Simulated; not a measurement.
# C2Se2O4P2, PBE: a self-consistent calculation at fixed positions

Program: an electronic-structure code (development build), plane waves with its own PAW datasets. The cell is a known structure type with other elements put in, at an estimated volume. It was generated, and needn't be a real material.

## Input

Lengths are in Å, energies in eV and positions fractional. Keys for the starting density, mixing and convergence are left out.

```yaml
crystal:
  lattice:
    - [2.798041, 2.765215, 0.0]
    - [2.798041, -2.765215, 0.0]
    - [0.809219, 0.0, -8.83711]
  atoms:
    - { symbol: C, position: [0.633, 0.367, 0.5] }
    - { symbol: C, position: [0.367, 0.633, 0.5] }
    - { symbol: Se, position: [0.273, 0.273, 0.8811] }
    - { symbol: Se, position: [0.727, 0.727, 0.1189] }
    - { symbol: O, position: [0.788, 0.328, 0.6109] }
    - { symbol: O, position: [0.672, 0.212, 0.3891] }
    - { symbol: O, position: [0.212, 0.672, 0.3891] }
    - { symbol: O, position: [0.328, 0.788, 0.6109] }
    - { symbol: P, position: [0.7732, 0.7732, 0.777] }
    - { symbol: P, position: [0.2268, 0.2268, 0.223] }
kpoints:
  mp_grid: { grid: [5, 5, 2], shift: [0.0, 0.0, 0.5] }
magnetization:
  spin_polarized: false
scf:
  occupations: { method: fermi_dirac }
  lower_state_search: "off"
hamiltonian:
  pseudopotentials: { kind: paw }
  xc: pbe
basis:
  ecutwfc: 420
```

## Result

- Free energy: -15212.4772 eV per cell, -1521.2477 eV per atom (its zero depends on the PAW datasets)
- Energy extrapolated to zero smearing: -15212.4622 eV per cell
- Valence electrons: 74
- k-points at the start of the run: 15
- Spin: not polarised

Electrons near each atom are the smooth valence density's integral over a sphere (radii in Å: C 1.06, Se 1.40, O 0.95, P 1.39). The spheres may overlap, only waves up to 11 Å⁻¹ are summed, and the values aren't ionic charges.

| Atom | Electrons |
|---|---|
| C 1 | 6.35 |
| C 2 | 6.35 |
| Se 3 | 14.70 |
| Se 4 | 14.70 |
| O 5 | 6.05 |
| O 6 | 6.05 |
| O 7 | 6.05 |
| O 8 | 6.05 |
| P 9 | 3.73 |
| P 10 | 3.73 |

Long-wave Fourier components of the smooth valence density, as its integral over the cell times exp(-iG·r), in electrons:

| h k l | d, Å | Re | Im |
|---|---|---|---|
| 0 0 1 | 8.837 | -1.39 | 0.00 |
| 0 0 2 | 4.419 | 6.04 | 0.00 |
| 0 1 0 | 3.925 | -8.85 | 0.00 |
| 1 0 0 | 3.925 | -8.85 | 0.00 |
| 0 1 1 | 3.676 | 14.0 | 0.00 |
| 1 0 1 | 3.676 | 14.0 | 0.00 |
| 0 1 -1 | 3.505 | -8.63 | 0.00 |
| 1 0 -1 | 3.505 | -8.63 | 0.00 |
| 0 1 2 | 3.033 | 17.1 | 0.00 |
| 1 0 2 | 3.033 | 17.1 | 0.00 |
| 0 0 3 | 2.946 | -10.3 | 0.00 |
| 0 1 -2 | 2.845 | -24.1 | 0.00 |
| 1 0 -2 | 2.845 | -24.1 | 0.00 |
| 1 1 0 | 2.786 | -5.51 | 0.00 |

This state isn't known to be the ground state.
